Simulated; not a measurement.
# Al2S8P2, r2SCAN: a self-consistent calculation at fixed positions

Program: an electronic-structure code (development build), plane waves with its own PAW datasets. The cell is strained, with displaced atoms. It was generated, and needn't be a real material.

## Input

Lengths are in Å, energies in eV and positions fractional. Keys for the starting density, mixing and convergence are left out.

```yaml
crystal:
  lattice:
    - [5.595448, -0.030192, -0.003731]
    - [-0.030515, 5.701516, -0.005826]
    - [-0.006019, -0.009299, 9.130009]
  atoms:
    - { symbol: Al, position: [0.503437, 0.006213, 0.503789] }
    - { symbol: S, position: [0.151713, 0.233775, 0.140571] }
    - { symbol: S, position: [0.773857, 0.734579, 0.12896] }
    - { symbol: S, position: [0.165532, 0.695982, 0.863243] }
    - { symbol: S, position: [0.827795, 0.241867, 0.861005] }
    - { symbol: Al, position: [0.994863, 0.996477, 0.983048] }
    - { symbol: S, position: [0.759704, 0.779358, 0.629297] }
    - { symbol: S, position: [0.252936, 0.172012, 0.634223] }
    - { symbol: S, position: [0.74362, 0.197171, 0.369853] }
    - { symbol: S, position: [0.310029, 0.786979, 0.378683] }
    - { symbol: P, position: [0.959357, 0.531782, 0.018381] }
    - { symbol: P, position: [0.986365, 0.963355, 0.507237] }
kpoints:
  mp_grid: { grid: [3, 3, 2], shift: [0.0, 0.5, 0.0] }
magnetization:
  spin_polarized: false
scf:
  occupations: { method: fermi_dirac }
  lower_state_search: "off"
hamiltonian:
  pseudopotentials: { kind: paw }
  xc: r2scan
basis:
  ecutwfc: 500
```

## Result

- Free energy: -9849.6033 eV per cell, -820.8003 eV per atom (its zero depends on the PAW datasets)
- Energy extrapolated to zero smearing: -9849.6028 eV per cell
- Valence electrons: 64
- k-points at the start of the run: 10
- Spin: not polarised

Electrons near each atom are the smooth valence density's integral over a sphere (radii in Å: Al 1.40, S 1.32, P 1.39). The spheres may overlap, only waves up to 11 Å⁻¹ are summed, and the values aren't ionic charges.

| Atom | Electrons |
|---|---|
| Al 1 | 3.38 |
| S 2 | 5.37 |
| S 3 | 5.66 |
| S 4 | 5.49 |
| S 5 | 5.48 |
| Al 6 | 2.91 |
| S 7 | 5.55 |
| S 8 | 5.45 |
| S 9 | 5.36 |
| S 10 | 5.40 |
| P 11 | 5.41 |
| P 12 | 4.90 |

Long-wave Fourier components of the smooth valence density, as the integral over the cell of the density times exp(-iG·r), in electrons:

| h k l | d, Å | Re | Im |
|---|---|---|---|
| 0 0 1 | 9.130 | -0.81 | 0.44 |
| 0 1 0 | 5.701 | 8.03 | 1.57 |
| 1 0 0 | 5.595 | 13.3 | 2.37 |
| 0 1 -1 | 4.840 | -10.4 | -0.73 |
| 0 1 1 | 4.831 | -10.8 | -0.52 |
| 1 0 -1 | 4.774 | 8.05 | -0.95 |
| 1 0 1 | 4.768 | 9.48 | 3.26 |
| 0 0 2 | 4.565 | 5.77 | -0.61 |
| 1 -1 0 | 4.015 | -0.27 | 0.94 |
| 1 1 0 | 3.972 | -1.35 | -1.78 |
| 1 -1 1 | 3.676 | -0.15 | 0.67 |
| 1 -1 -1 | 3.675 | -3.72 | -0.03 |
| 1 1 -1 | 3.646 | -0.57 | -0.27 |
| 1 1 1 | 3.639 | -5.37 | -0.27 |

This state isn't known to be the ground state.
